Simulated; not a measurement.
# Ir4Si4Cu4Pt4Ce4, PBE: a self-consistent calculation at fixed positions

Program: an electronic-structure code (development build), plane waves with its own PAW datasets. The cell is a stack of two films. It was generated, and needn't be a real material.

## Input

Lengths are in Å, energies in eV and positions fractional. Keys for the starting density, mixing and convergence are left out.

```yaml
crystal:
  lattice:
    - [6.045021, 0.031221, 0.006694]
    - [-1.544005, -5.609266, 0.037613]
    - [0.01313, -0.081096, 12.024579]
  atoms:
    - { symbol: Ir, position: [0.552213, 0.723656, 0.063833] }
    - { symbol: Ir, position: [0.057426, 0.212235, 0.266317] }
    - { symbol: Ir, position: [0.556821, 0.248853, 0.037086] }
    - { symbol: Ir, position: [0.569794, 0.203427, 0.2949] }
    - { symbol: Si, position: [0.905124, 0.456125, 0.383745] }
    - { symbol: Si, position: [0.27323, 0.047106, 0.410015] }
    - { symbol: Si, position: [0.405886, 0.45909, 0.189857] }
    - { symbol: Si, position: [0.804512, 0.065608, 0.160445] }
    - { symbol: Cu, position: [0.249307, 0.734503, 0.273281] }
    - { symbol: Cu, position: [0.074844, 0.89757, 0.064174] }
    - { symbol: Cu, position: [0.765743, 0.729789, 0.298349] }
    - { symbol: Cu, position: [0.051904, 0.389016, 0.039266] }
    - { symbol: Pt, position: [0.976494, 0.856304, 0.633578] }
    - { symbol: Pt, position: [0.607004, 0.018503, 0.887673] }
    - { symbol: Pt, position: [0.618806, 0.466431, 0.572074] }
    - { symbol: Pt, position: [0.230661, 0.637891, 0.807304] }
    - { symbol: Ce, position: [0.091413, 0.357479, 0.580737] }
    - { symbol: Ce, position: [0.72866, 0.546931, 0.808621] }
    - { symbol: Ce, position: [0.503882, 0.946065, 0.626581] }
    - { symbol: Ce, position: [0.124351, 0.114543, 0.876388] }
kpoints:
  mp_grid: { grid: [3, 3, 2], shift: [0.5, 0.5, 0.5] }
magnetization:
  spin_polarized: false
scf:
  occupations: { method: fermi_dirac }
  lower_state_search: "off"
hamiltonian:
  pseudopotentials: { kind: paw }
  xc: pbe
basis:
  ecutwfc: 420
```

## Result

- Free energy: -153183.1563 eV per cell, -7659.1578 eV per atom (its zero depends on the PAW datasets)
- Energy extrapolated to zero smearing: -153182.6689 eV per cell
- Valence electrons: 280
- k-points at the start of the run: 9
- Spin: not polarised

Electrons near each atom are the smooth valence density's integral over a sphere (radii in Å: Ir 1.40, Si 1.40, Cu 1.40, Pt 1.40, Ce 1.40). The spheres may overlap, only waves up to 11 Å⁻¹ are summed, and the values aren't ionic charges.

| Atom | Electrons |
|---|---|
| Ir 1 | 16.03 |
| Ir 2 | 16.38 |
| Ir 3 | 16.05 |
| Ir 4 | 16.16 |
| Si 5 | 3.71 |
| Si 6 | 3.53 |
| Si 7 | 4.26 |
| Si 8 | 4.62 |
| Cu 9 | 18.45 |
| Cu 10 | 18.34 |
| Cu 11 | 18.44 |
| Cu 12 | 18.35 |
| Pt 13 | 16.97 |
| Pt 14 | 17.18 |
| Pt 15 | 16.93 |
| Pt 16 | 16.93 |
| Ce 17 | 9.39 |
| Ce 18 | 9.34 |
| Ce 19 | 9.31 |
| Ce 20 | 9.42 |

Long-wave Fourier components of the smooth valence density, as its integral over the cell times exp(-iG·r), in electrons:

| h k l | d, Å | Re | Im |
|---|---|---|---|
| 0 0 1 | 12.024 | 35.7 | -21.5 |
| 0 0 2 | 6.012 | -12.2 | -15.1 |
| 1 0 0 | 5.820 | 4.92 | 2.18 |
| 0 1 0 | 5.601 | 2.52 | 14.2 |
| 1 0 1 | 5.250 | -0.85 | -15.0 |
| 1 0 -1 | 5.227 | 0.77 | -8.26 |
| 0 1 1 | 5.104 | 6.53 | -8.79 |
| 0 1 -1 | 5.051 | 19.1 | -2.89 |
| 1 -1 0 | 4.724 | -3.82 | -5.82 |
| 1 -1 -1 | 4.407 | -15.7 | 24.9 |
| 1 -1 1 | 4.386 | -14.0 | 13.8 |
| 1 0 2 | 4.194 | -4.89 | -4.96 |
| 1 0 -2 | 4.169 | -3.47 | 21.6 |
| 0 1 2 | 4.126 | 1.85 | -20.9 |

This state isn't known to be the ground state.
